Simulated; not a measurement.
# O8H4Ga4, PBE: a self-consistent calculation at fixed positions

Program: an electronic-structure code (development build), plane waves with its own PAW datasets. The cell is disordered. It was generated, and needn't be a real material.

## Input

Lengths are in Å, energies in eV and positions fractional. Keys for the starting density, mixing and convergence are left out.

```yaml
crystal:
  lattice:
    - [4.760333, -0.831138, -0.315523]
    - [-0.968471, 6.10237, -1.089788]
    - [0.691495, -0.53, 5.190253]
  atoms:
    - { symbol: O, position: [0.533295, 0.881688, 0.190988] }
    - { symbol: O, position: [0.83046, 0.878573, 0.398054] }
    - { symbol: O, position: [0.690492, 0.473001, 0.860693] }
    - { symbol: O, position: [0.942504, 0.611161, 0.209057] }
    - { symbol: H, position: [0.356444, 0.607076, 0.049583] }
    - { symbol: H, position: [0.241711, 0.807487, 0.008234] }
    - { symbol: H, position: [0.633671, 0.645359, 0.142324] }
    - { symbol: H, position: [0.731378, 0.008559, 0.945784] }
    - { symbol: Ga, position: [0.296343, 0.708284, 0.550856] }
    - { symbol: Ga, position: [0.581501, 0.375879, 0.416408] }
    - { symbol: Ga, position: [0.376134, 0.125847, 0.919174] }
    - { symbol: Ga, position: [0.038911, 0.289566, 0.670972] }
    - { symbol: O, position: [0.930791, 0.874431, 0.733853] }
    - { symbol: O, position: [0.917464, 0.115464, 0.222869] }
    - { symbol: O, position: [0.227544, 0.012407, 0.324401] }
    - { symbol: O, position: [0.160235, 0.399117, 0.175024] }
kpoints:
  mp_grid: { grid: [4, 3, 4], shift: [0.5, 0.0, 0.5] }
magnetization:
  spin_polarized: false
scf:
  occupations: { method: fermi_dirac }
  lower_state_search: "off"
hamiltonian:
  pseudopotentials: { kind: paw }
  xc: pbe
basis:
  ecutwfc: 420
```

## Result

- Free energy: -19704.7185 eV per cell, -1231.5449 eV per atom (its zero depends on the PAW datasets)
- Energy extrapolated to zero smearing: -19704.6299 eV per cell
- Valence electrons: 104
- k-points at the start of the run: 24
- Spin: not polarised

Electrons near each atom are the smooth valence density's integral over a sphere (radii in Å: O 0.95, H 0.66, Ga 1.40). The spheres may overlap, only waves up to 11 Å⁻¹ are summed, and the values aren't ionic charges.

| Atom | Electrons |
|---|---|
| O 1 | 5.44 |
| O 2 | 5.35 |
| O 3 | 5.43 |
| O 4 | 5.38 |
| H 5 | 0.48 |
| H 6 | 0.47 |
| H 7 | 0.47 |
| H 8 | 0.47 |
| Ga 9 | 11.76 |
| Ga 10 | 11.74 |
| Ga 11 | 11.86 |
| Ga 12 | 11.74 |
| O 13 | 5.41 |
| O 14 | 5.41 |
| O 15 | 5.40 |
| O 16 | 5.45 |

Long-wave Fourier components of the smooth valence density, as the integral over the cell of the density times exp(-iG·r), in electrons:

| h k l | d, Å | Re | Im |
|---|---|---|---|
| 0 1 0 | 5.734 | 1.44 | -7.59 |
| 0 0 1 | 5.037 | -9.96 | -6.10 |
| 1 0 0 | 4.608 | 2.45 | -7.70 |
| 0 1 -1 | 4.449 | 1.84 | -5.06 |
| 1 -1 0 | 4.264 | 2.19 | -4.12 |
| 1 -1 1 | 3.633 | 0.19 | -7.51 |
| 1 0 -1 | 3.413 | -8.20 | -2.78 |
| 1 0 1 | 3.388 | 1.14 | 3.97 |
| 0 1 1 | 3.350 | 11.3 | -8.07 |
| 1 1 0 | 3.162 | 0.62 | -5.78 |
| 1 -1 -1 | 2.974 | 0.24 | -7.28 |
| 1 1 -1 | 2.893 | -26.8 | -2.35 |
| 0 2 0 | 2.867 | -4.01 | 8.20 |
| 0 2 -1 | 2.857 | 10.6 | -2.14 |

This state isn't known to be the ground state.
